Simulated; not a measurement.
# H4Ba2Ga4, r2SCAN: a self-consistent calculation at fixed positions

Program: an electronic-structure code (development build), plane waves with its own PAW datasets. The cell is a slab in vacuum. It was generated, and needn't be a real material.

## Input

Lengths are in Å, energies in eV and positions fractional. Keys for the starting density, mixing and convergence are left out.

```yaml
crystal:
  lattice:
    - [4.620941, 0.0, 0.0]
    - [2.39077, 6.403397, 0.0]
    - [0.0, 0.0, 21.16557478]
  atoms:
    - { symbol: H, position: [0.551883, 0.407428, 0.46988023] }
    - { symbol: H, position: [0.859598, 0.807352, 0.59840448] }
    - { symbol: H, position: [0.733885, 0.992393, 0.40159552] }
    - { symbol: H, position: [0.085927, 0.37864, 0.54173367] }
    - { symbol: Ba, position: [0.14314, 0.227524, 0.42521657] }
    - { symbol: Ba, position: [0.462708, 0.582674, 0.56760506] }
    - { symbol: Ga, position: [0.45159, 0.636573, 0.41183648] }
    - { symbol: Ga, position: [0.762915, 0.00687, 0.54418177] }
    - { symbol: Ga, position: [0.841456, 0.801664, 0.44798142] }
    - { symbol: Ga, position: [0.166019, 0.179561, 0.58743841] }
kpoints:
  mp_grid: { grid: [4, 3, 1], shift: [0.0, 0.5, 0.0] }
magnetization:
  spin_polarized: false
scf:
  occupations: { method: cold, width: 0.08 }
  lower_state_search: "off"
hamiltonian:
  pseudopotentials: { kind: paw }
  xc: r2scan
efield:
  axis: 3
  dipole_correction: true
basis:
  ecutwfc: 500
```

## Result

- Free energy: -27155.9244 eV per cell, -2715.5924 eV per atom (its zero depends on the PAW datasets)
- Energy extrapolated to zero smearing: -27155.9223 eV per cell
- Valence electrons: 76
- k-points at the start of the run: 7
- Spin: not polarised

Electrons near each atom are the smooth valence density's integral over a sphere (radii in Å: H 0.66, Ba 1.40, Ga 1.40). The spheres may overlap, only waves up to 11 Å⁻¹ are summed, and the values aren't ionic charges.

| Atom | Electrons |
|---|---|
| H 1 | 0.66 |
| H 2 | 0.66 |
| H 3 | 0.70 |
| H 4 | 0.71 |
| Ba 5 | 7.33 |
| Ba 6 | 7.36 |
| Ga 7 | 11.92 |
| Ga 8 | 12.11 |
| Ga 9 | 12.26 |
| Ga 10 | 12.03 |

Long-wave Fourier components of the smooth valence density, as its integral over the cell times exp(-iG·r), in electrons:

| h k l | d, Å | Re | Im |
|---|---|---|---|
| 0 0 1 | 21.166 | -67.6 | -0.96 |
| 0 0 2 | 10.583 | 45.6 | 1.43 |
| 0 0 3 | 7.055 | -17.4 | -1.15 |
| 0 1 0 | 6.403 | 7.33 | 5.10 |
| 0 1 1 | 6.129 | 1.61 | 0.35 |
| 0 1 -1 | 6.129 | -16.3 | -10.5 |
| 0 1 2 | 5.479 | -8.16 | -4.40 |
| 0 1 -2 | 5.479 | 22.7 | 14.1 |
| 0 0 4 | 5.291 | -8.54 | 0.24 |
| 0 1 3 | 4.742 | 11.1 | 6.37 |
| 0 1 -3 | 4.742 | -24.6 | -14.9 |
| 1 1 0 | 4.364 | -1.32 | 0.69 |
| 1 0 0 | 4.329 | 0.30 | 3.04 |
| 1 1 1 | 4.274 | 1.88 | -4.43 |

This state isn't known to be the ground state.
